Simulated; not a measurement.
# In2Ag4Tm2, r2SCAN +U: a self-consistent calculation at fixed positions

Program: an electronic-structure code (development build), plane waves with its own PAW datasets. The cell matches entry 1509654 of the Crystallography Open Database, at 0.974 times its volume per atom.

## Input

Lengths are in Å, energies in eV and positions fractional. Keys for the starting density, mixing and convergence are left out.

```yaml
crystal:
  lattice:
    - [0.0, 3.40371252, 3.40371252]
    - [6.80742503, 0.0, 6.80742503]
    - [3.40371252, 3.40371252, 0.0]
  atoms:
    - { symbol: In, position: [0.0, 0.0, 0.0] }
    - { symbol: In, position: [0.0, 0.5, 0.0] }
    - { symbol: Ag, position: [0.25, 0.125, 0.25] }
    - { symbol: Ag, position: [0.25, 0.625, 0.25] }
    - { symbol: Ag, position: [0.75, 0.375, 0.75] }
    - { symbol: Ag, position: [0.75, 0.875, 0.75] }
    - { symbol: Tm, position: [0.5, 0.25, 0.5], spin: 2.0 }
    - { symbol: Tm, position: [0.5, 0.75, 0.5], spin: 2.0 }
kpoints:
  mp_grid: { grid: [5, 3, 5], shift: [0.5, 0.5, 0.5] }
magnetization:
  spin_polarized: true
scf:
  occupations: { method: fermi_dirac, width: 0.0212 }
hamiltonian:
  pseudopotentials: { kind: paw }
  xc: r2scan
  hubbard:
    projectors: all-electron-ortho-atomic
    sites: [{ species: Tm, l: f, u_eff: 3.75 }]
basis:
  ecutwfc: 500
```

## Result

- Free energy: -67487.0383 eV per cell, -8435.8798 eV per atom (its zero depends on the PAW datasets)
- Energy extrapolated to zero smearing: -67487.0322 eV per cell
- Valence electrons: 148
- k-points at the start of the run: 24
- Spin: collinear
- Total spin moment of the cell: about 3.8 μB

Electrons near each atom are the smooth valence density's integral over a sphere (radii in Å: In 1.40, Ag 1.40, Tm 1.40). The spheres may overlap, only waves up to 11 Å⁻¹ are summed, and the values aren't ionic charges. The spin moments are the program's own, from other spheres that don't overlap.

| Atom | Electrons | Spin moment, μB |
|---|---|---|
| In 1 | 11.54 | 0.00 |
| In 2 | 11.54 | 0.00 |
| Ag 3 | 18.17 | 0.00 |
| Ag 4 | 18.17 | 0.00 |
| Ag 5 | 18.17 | 0.00 |
| Ag 6 | 18.17 | 0.00 |
| Tm 7 | 20.81 | 1.87 |
| Tm 8 | 20.81 | 1.87 |

Long-wave Fourier components of the smooth valence density, as the integral over the cell of the density times exp(-iG·r), in electrons:

| h k l | d, Å | Re | Im |
|---|---|---|---|
| 1 2 1 | 3.930 | -17.1 | 0.00 |
| 0 0 1 | 3.930 | -17.1 | 0.00 |
| 1 0 0 | 3.930 | -17.1 | 0.00 |
| 0 2 0 | 3.930 | -17.1 | 0.00 |
| 0 2 1 | 3.404 | -4.80 | 0.00 |
| 1 2 0 | 3.404 | -4.80 | 0.00 |
| 1 0 1 | 3.404 | -4.81 | 0.00 |
| 1 0 -1 | 2.407 | 80.5 | 0.00 |
| 1 2 2 | 2.407 | 80.5 | 0.00 |
| 2 2 1 | 2.407 | 80.5 | 0.00 |
| 1 4 1 | 2.407 | 80.5 | 0.00 |
| 1 -2 0 | 2.407 | 80.5 | 0.00 |
| 0 2 -1 | 2.407 | 80.5 | 0.00 |
| 2 2 0 | 2.053 | -13.8 | 0.00 |

This state isn't known to be the ground state. An open f shell has many self-consistent states, and a run often ends in a higher one.
